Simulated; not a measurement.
# MoCu2S4, BLYP: a self-consistent calculation at fixed positions

Program: an electronic-structure code (development build), plane waves with its own PAW datasets. The cell is a known structure type with other elements put in, at an estimated volume. It was generated, and needn't be a real material.

## Input

Lengths are in Å, energies in eV and positions fractional. Keys for the starting density, mixing and convergence are left out.

```yaml
crystal:
  lattice:
    - [0.0, 5.498807, 0.0]
    - [5.498807, 0.0, 0.0]
    - [2.749403, 2.749403, -5.084771]
  atoms:
    - { symbol: Mo, position: [0.0, 0.0, 0.0] }
    - { symbol: Cu, position: [0.0, 0.5, 0.0] }
    - { symbol: Cu, position: [0.5, 0.0, 0.0] }
    - { symbol: S, position: [0.357, 0.357, 0.7622] }
    - { symbol: S, position: [0.643, 0.1192, 0.2378] }
    - { symbol: S, position: [0.8808, 0.8808, 0.7622] }
    - { symbol: S, position: [0.1192, 0.643, 0.2378] }
kpoints:
  mp_grid: { grid: [4, 4, 4], shift: [0.0, 0.0, 0.5] }
magnetization:
  spin_polarized: false
scf:
  occupations: { method: fermi_dirac }
  lower_state_search: "off"
hamiltonian:
  pseudopotentials: { kind: paw }
  xc: blyp
basis:
  ecutwfc: 420
```

## Result

- Free energy: -21867.4016 eV per cell, -3123.9145 eV per atom (its zero depends on the PAW datasets)
- Energy extrapolated to zero smearing: -21867.4002 eV per cell
- Valence electrons: 76
- k-points at the start of the run: 11
- Spin: not polarised

Electrons near each atom are the smooth valence density's integral over a sphere (radii in Å: Mo 1.40, Cu 1.40, S 1.32). The spheres may overlap, only waves up to 11 Å⁻¹ are summed, and the values aren't ionic charges.

| Atom | Electrons |
|---|---|
| Mo 1 | 13.17 |
| Cu 2 | 18.88 |
| Cu 3 | 18.88 |
| S 4 | 5.49 |
| S 5 | 5.49 |
| S 6 | 5.49 |
| S 7 | 5.49 |

Long-wave Fourier components of the smooth valence density, as its integral over the cell times exp(-iG·r), in electrons:

| h k l | d, Å | Re | Im |
|---|---|---|---|
| 0 0 1 | 5.085 | 46.5 | 0.00 |
| 0 1 1 | 4.837 | 11.7 | 0.00 |
| 1 0 0 | 4.837 | 11.7 | 0.00 |
| 1 0 1 | 4.837 | 11.7 | 0.00 |
| 0 1 0 | 4.837 | 11.7 | 0.00 |
| 1 1 1 | 3.888 | -22.3 | 0.00 |
| 1 -1 0 | 3.888 | -22.3 | 0.00 |
| 1 -1 -1 | 3.089 | -21.6 | -10.9 |
| 1 1 0 | 3.089 | -21.6 | 10.9 |
| 1 1 2 | 3.089 | -21.6 | -10.9 |
| 1 -1 1 | 3.089 | -21.6 | 10.9 |
| 0 1 2 | 2.886 | 6.83 | 0.00 |
| 1 0 2 | 2.886 | 6.83 | 0.00 |
| 1 0 -1 | 2.886 | 6.83 | 0.00 |

This state isn't known to be the ground state.
